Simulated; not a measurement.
# B8Ni8Sb4, PBE: a self-consistent calculation at fixed positions

Program: an electronic-structure code (development build), plane waves with its own PAW datasets. The cell is a crystal's, with a point defect. It was generated, and needn't be a real material.

## Input

Lengths are in Å, energies in eV and positions fractional. Keys for the starting density, mixing and convergence are left out.

```yaml
crystal:
  lattice:
    - [-1.940577, 1.816358, 4.354009]
    - [5.659619, 1.814445, 4.285641]
    - [1.938665, 5.735556, -4.477085]
  atoms:
    - { symbol: B, position: [0.891711, 0.211247, 0.315165] }
    - { symbol: B, position: [0.404598, 0.676461, 0.319077] }
    - { symbol: B, position: [0.328835, 0.185554, 0.81465] }
    - { symbol: B, position: [0.879985, 0.654794, 0.759498] }
    - { symbol: B, position: [0.134337, 0.294184, 0.233552] }
    - { symbol: B, position: [0.629255, 0.80703, 0.155588] }
    - { symbol: Ni, position: [0.590619, 0.33718, 0.6619], spin: 2.0 }
    - { symbol: B, position: [0.116225, 0.833859, 0.683023] }
    - { symbol: Ni, position: [0.037736, 0.114968, 0.653374], spin: 2.0 }
    - { symbol: Ni, position: [0.483328, 0.651385, 0.609697], spin: 2.0 }
    - { symbol: Ni, position: [0.51489, 0.137595, 0.091879], spin: 2.0 }
    - { symbol: Ni, position: [0.921192, 0.637407, 0.126793], spin: 2.0 }
    - { symbol: Ni, position: [0.939596, 0.454565, 0.897032], spin: 2.0 }
    - { symbol: B, position: [0.502059, 0.876709, 0.871957] }
    - { symbol: Ni, position: [0.577215, 0.375386, 0.410952], spin: 2.0 }
    - { symbol: Ni, position: [0.966126, 0.897941, 0.385882], spin: 2.0 }
    - { symbol: Sb, position: [0.026301, 0.039377, 0.975124] }
    - { symbol: Sb, position: [0.557768, 0.476688, 0.003644] }
    - { symbol: Sb, position: [0.51954, 0.992573, 0.493855] }
    - { symbol: Sb, position: [0.989776, 0.503941, 0.466722] }
kpoints:
  mp_grid: { grid: [4, 3, 3], shift: [0.0, 0.5, 0.0] }
magnetization:
  spin_polarized: true
scf:
  occupations: { method: fermi_dirac, width: 0.0806 }
hamiltonian:
  pseudopotentials: { kind: paw }
  xc: pbe
basis:
  ecutwfc: 420
```

## Result

- Free energy: -73888.6111 eV per cell, -3694.4306 eV per atom (its zero depends on the PAW datasets)
- Energy extrapolated to zero smearing: -73888.4939 eV per cell
- Valence electrons: 228
- k-points at the start of the run: 19
- Spin: collinear, with every site's spin moment under 0.01 μB

Electrons near each atom are the smooth valence density's integral over a sphere (radii in Å: B 1.15, Ni 1.38, Sb 1.40). The spheres may overlap, only waves up to 11 Å⁻¹ are summed, and the values aren't ionic charges.

| Atom | Electrons |
|---|---|
| B 1 | 2.84 |
| B 2 | 2.49 |
| B 3 | 2.93 |
| B 4 | 3.20 |
| B 5 | 2.65 |
| B 6 | 3.02 |
| Ni 7 | 18.52 |
| B 8 | 2.72 |
| Ni 9 | 18.37 |
| Ni 10 | 18.22 |
| Ni 11 | 17.88 |
| Ni 12 | 18.29 |
| Ni 13 | 18.46 |
| B 14 | 2.45 |
| Ni 15 | 18.66 |
| Ni 16 | 17.84 |
| Sb 17 | 13.04 |
| Sb 18 | 13.21 |
| Sb 19 | 13.02 |
| Sb 20 | 13.17 |

Long-wave Fourier components of the smooth valence density, as its integral over the cell times exp(-iG·r), in electrons:

| h k l | d, Å | Re | Im |
|---|---|---|---|
| 0 0 1 | 7.013 | -17.6 | 6.08 |
| 0 1 0 | 6.922 | -18.6 | -19.2 |
| 0 1 1 | 5.353 | 9.01 | -11.7 |
| 1 0 -1 | 4.662 | 8.83 | 5.47 |
| 0 1 -1 | 4.588 | -19.4 | 2.46 |
| 1 0 0 | 4.546 | 1.21 | 31.3 |
| 1 1 0 | 4.538 | 17.7 | -3.27 |
| 1 1 -1 | 4.365 | -66.1 | -21.5 |
| 1 -1 -1 | 3.507 | 8.43 | -19.7 |
| 0 0 2 | 3.507 | 38.8 | -17.5 |
| 0 2 0 | 3.461 | 32.5 | -8.86 |
| 1 0 -2 | 3.445 | -8.46 | -24.6 |
| 1 1 1 | 3.424 | 3.78 | 18.5 |
| 0 1 2 | 3.341 | -4.66 | -6.17 |

This state isn't known to be the ground state.
